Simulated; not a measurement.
# CeAs, PBE: a self-consistent calculation at fixed positions

Program: an electronic-structure code (development build), plane waves with its own PAW datasets. The cell is a known structure type with other elements put in, at an estimated volume. It was generated, and needn't be a real material.

## Input

Lengths are in Å, energies in eV and positions fractional. Keys for the starting density, mixing and convergence are left out.

```yaml
crystal:
  lattice:
    - [0.0, 3.103085, 3.103085]
    - [3.103085, 0.0, 3.103085]
    - [3.103085, 3.103085, 0.0]
  atoms:
    - { symbol: Ce, position: [0.0, 0.0, 0.0] }
    - { symbol: As, position: [0.5, 0.5, 0.5] }
kpoints:
  mp_grid: { grid: [5, 5, 5], shift: [0.0, 0.0, 0.0] }
magnetization:
  spin_polarized: false
scf:
  occupations: { method: cold, width: 0.0363 }
  lower_state_search: "off"
hamiltonian:
  pseudopotentials: { kind: paw }
  xc: pbe
basis:
  ecutwfc: 420
```

## Result

- Free energy: -11434.3688 eV per cell, -5717.1844 eV per atom (its zero depends on the PAW datasets)
- Energy extrapolated to zero smearing: -11434.3684 eV per cell
- Valence electrons: 27
- k-points at the start of the run: 10
- Spin: not polarised

Electrons near each atom are the smooth valence density's integral over a sphere (radii in Å: Ce 1.40, As 1.40). The spheres may overlap, only waves up to 11 Å⁻¹ are summed, and the values aren't ionic charges.

| Atom | Electrons |
|---|---|
| Ce 1 | 9.22 |
| As 2 | 14.09 |

Long-wave Fourier components of the smooth valence density, as its integral over the cell times exp(-iG·r), in electrons:

| h k l | d, Å | Re | Im |
|---|---|---|---|
| 0 0 1 | 3.583 | -5.37 | 0.00 |
| 0 1 0 | 3.583 | -5.37 | 0.00 |
| 1 0 0 | 3.583 | -5.37 | 0.00 |
| 1 1 1 | 3.583 | -5.37 | 0.00 |
| 0 1 1 | 3.103 | 15.1 | 0.00 |
| 1 0 1 | 3.103 | 15.1 | 0.00 |
| 1 1 0 | 3.103 | 15.1 | 0.00 |
| 0 1 -1 | 2.194 | 9.99 | 0.00 |
| 1 0 -1 | 2.194 | 9.99 | 0.00 |
| 1 1 2 | 2.194 | 9.99 | 0.00 |
| 1 2 1 | 2.194 | 9.99 | 0.00 |
| 1 -1 0 | 2.194 | 9.99 | 0.00 |
| 2 1 1 | 2.194 | 9.99 | 0.00 |
| 0 1 2 | 1.871 | -5.47 | 0.00 |

This state isn't known to be the ground state.
